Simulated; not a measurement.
# Cs2La2Zn2Ru6, a composed functional: a self-consistent calculation at fixed positions

Program: an electronic-structure code (development build), plane waves with its own PAW datasets. The cell is a known structure type with other elements put in, at an estimated volume. It was generated, and needn't be a real material.

## Input

Lengths are in Å, energies in eV and positions fractional. Keys for the starting density, mixing and convergence are left out.

```yaml
crystal:
  lattice:
    - [3.987155, 0.0, 0.0]
    - [1.993578, -7.303998, 0.0]
    - [0.0, 0.0, -10.62216]
  atoms:
    - { symbol: Cs, position: [0.74199, 0.51602, 0.75] }
    - { symbol: Cs, position: [0.25801, 0.48398, 0.25] }
    - { symbol: La, position: [0.0, 0.0, 0.0] }
    - { symbol: La, position: [0.0, 0.0, 0.5] }
    - { symbol: Zn, position: [0.45906, 0.08188, 0.75] }
    - { symbol: Zn, position: [0.54094, 0.91812, 0.25] }
    - { symbol: Ru, position: [0.37257, 0.25486, 0.93407] }
    - { symbol: Ru, position: [0.62743, 0.74514, 0.43407] }
    - { symbol: Ru, position: [0.62743, 0.74514, 0.06593] }
    - { symbol: Ru, position: [0.37257, 0.25486, 0.56593] }
    - { symbol: Ru, position: [0.05849, 0.88302, 0.75] }
    - { symbol: Ru, position: [0.94151, 0.11698, 0.25] }
kpoints:
  mp_grid: { grid: [5, 3, 2], shift: [0.5, 0.5, 0.0] }
magnetization:
  spin_polarized: false
scf:
  occupations: { method: fermi_dirac }
  lower_state_search: "off"
hamiltonian:
  pseudopotentials: { kind: paw }
  xc: { exchange: b88, correlation: vwn5 }
basis:
  ecutwfc: 420
```

## Result

- Free energy: -66574.7595 eV per cell, -5547.8966 eV per atom (its zero depends on the PAW datasets)
- Energy extrapolated to zero smearing: -66574.3145 eV per cell
- Valence electrons: 160
- k-points at the start of the run: 16
- Spin: not polarised

Electrons near each atom are the smooth valence density's integral over a sphere (radii in Å: Cs 1.40, La 1.40, Zn 1.40, Ru 1.40). The spheres may overlap, only waves up to 11 Å⁻¹ are summed, and the values aren't ionic charges.

| Atom | Electrons |
|---|---|
| Cs 1 | 6.75 |
| Cs 2 | 6.75 |
| La 3 | 8.57 |
| La 4 | 8.57 |
| Zn 5 | 11.83 |
| Zn 6 | 11.83 |
| Ru 7 | 15.07 |
| Ru 8 | 15.07 |
| Ru 9 | 15.07 |
| Ru 10 | 15.07 |
| Ru 11 | 15.13 |
| Ru 12 | 15.13 |

Long-wave Fourier components of the smooth valence density, as its integral over the cell times exp(-iG·r), in electrons:

| h k l | d, Å | Re | Im |
|---|---|---|---|
| 0 1 0 | 7.304 | 43.2 | 0.00 |
| 0 1 1 | 6.019 | 13.2 | 0.00 |
| 0 1 -1 | 6.019 | -13.2 | 0.00 |
| 0 0 2 | 5.311 | -8.28 | 0.00 |
| 0 1 2 | 4.295 | -13.6 | 0.00 |
| 0 1 -2 | 4.295 | -13.6 | 0.00 |
| 1 0 0 | 3.846 | -18.0 | 0.00 |
| 1 1 0 | 3.846 | -18.0 | 0.00 |
| 0 2 0 | 3.652 | -14.3 | 0.00 |
| 1 0 1 | 3.617 | 17.6 | 0.00 |
| 1 0 -1 | 3.617 | -17.6 | 0.00 |
| 1 1 1 | 3.617 | -17.6 | 0.00 |
| 1 1 -1 | 3.617 | 17.6 | 0.00 |
| 0 2 1 | 3.454 | -5.64 | 0.00 |

This state isn't known to be the ground state.
